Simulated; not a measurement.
# Y4Co8Rh7, r2SCAN: a self-consistent calculation at fixed positions

Program: an electronic-structure code (development build), plane waves with its own PAW datasets. The cell is a crystal's, with a point defect. It was generated, and needn't be a real material.

## Input

Lengths are in Å, energies in eV and positions fractional. Keys for the starting density, mixing and convergence are left out.

```yaml
crystal:
  lattice:
    - [1.947401, 5.820763, 4.929086]
    - [7.649583, -0.010735, 0.069231]
    - [1.866655, 1.896936, -4.844389]
  atoms:
    - { symbol: "Y", position: [0.000553, 0.00427, 0.991769] }
    - { symbol: "Y", position: [0.998753, 0.501085, 0.991218] }
    - { symbol: "Y", position: [0.491115, 0.253575, 0.490285] }
    - { symbol: "Y", position: [0.493469, 0.753925, 0.500147] }
    - { symbol: Co, position: [0.186991, 0.097038, 0.434355] }
    - { symbol: Co, position: [0.195313, 0.586345, 0.437627] }
    - { symbol: Co, position: [0.69267, 0.337713, 0.944327] }
    - { symbol: Co, position: [0.697857, 0.844131, 0.928528] }
    - { symbol: Co, position: [0.309611, 0.155848, 0.065983] }
    - { symbol: Co, position: [0.299715, 0.648017, 0.074319] }
    - { symbol: Co, position: [0.814703, 0.403101, 0.567557] }
    - { symbol: Co, position: [0.815903, 0.903318, 0.562311] }
    - { symbol: Rh, position: [0.378819, 0.441895, 0.884596] }
    - { symbol: Rh, position: [0.870687, 0.195743, 0.352881] }
    - { symbol: Rh, position: [0.877233, 0.690686, 0.373697] }
    - { symbol: Rh, position: [0.125157, 0.317393, 0.627035] }
    - { symbol: Rh, position: [0.119874, 0.812892, 0.625977] }
    - { symbol: Rh, position: [0.62464, 0.059575, 0.128786] }
    - { symbol: Rh, position: [0.624868, 0.568891, 0.116182] }
kpoints:
  mp_grid: { grid: [3, 3, 4], shift: [0.0, 0.5, 0.5] }
magnetization:
  spin_polarized: false
scf:
  occupations: { method: fermi_dirac }
  lower_state_search: "off"
hamiltonian:
  pseudopotentials: { kind: paw }
  xc: r2scan
basis:
  ecutwfc: 500
```

## Result

- Free energy: -101394.1607 eV per cell, -5336.5348 eV per atom (its zero depends on the PAW datasets)
- Energy extrapolated to zero smearing: -101393.6661 eV per cell
- Valence electrons: 299
- k-points at the start of the run: 18
- Spin: not polarised

Electrons near each atom are the smooth valence density's integral over a sphere (radii in Å: Y 1.40, Co 1.39, Rh 1.40). The spheres may overlap, only waves up to 11 Å⁻¹ are summed, and the values aren't ionic charges.

| Atom | Electrons |
|---|---|
| Y 1 | 8.93 |
| Y 2 | 8.96 |
| Y 3 | 8.93 |
| Y 4 | 8.90 |
| Co 5 | 17.16 |
| Co 6 | 17.52 |
| Co 7 | 17.69 |
| Co 8 | 17.21 |
| Co 9 | 17.17 |
| Co 10 | 17.28 |
| Co 11 | 17.40 |
| Co 12 | 17.61 |
| Rh 13 | 16.79 |
| Rh 14 | 16.84 |
| Rh 15 | 16.78 |
| Rh 16 | 16.75 |
| Rh 17 | 16.71 |
| Rh 18 | 16.70 |
| Rh 19 | 16.66 |

Long-wave Fourier components of the smooth valence density, as its integral over the cell times exp(-iG·r), in electrons:

| h k l | d, Å | Re | Im |
|---|---|---|---|
| 1 0 0 | 7.212 | 13.7 | 10.4 |
| 0 1 0 | 6.770 | -15.5 | -6.55 |
| 1 1 0 | 6.112 | 4.86 | 16.8 |
| 0 1 1 | 5.090 | -8.34 | -14.4 |
| 0 0 1 | 4.941 | -7.74 | -12.1 |
| 1 0 -1 | 4.873 | -61.3 | 0.61 |
| 1 -1 -1 | 4.303 | 10.9 | -6.53 |
| 1 -1 0 | 4.252 | 12.7 | 6.77 |
| 1 1 1 | 4.028 | -1.93 | 10.1 |
| 2 1 0 | 3.775 | 6.13 | -11.4 |
| 1 1 -1 | 3.680 | 12.2 | 6.24 |
| 2 0 0 | 3.606 | -55.0 | -9.32 |
| 1 2 0 | 3.582 | -56.3 | 9.45 |
| 1 0 1 | 3.574 | -51.5 | 15.7 |

This state isn't known to be the ground state.
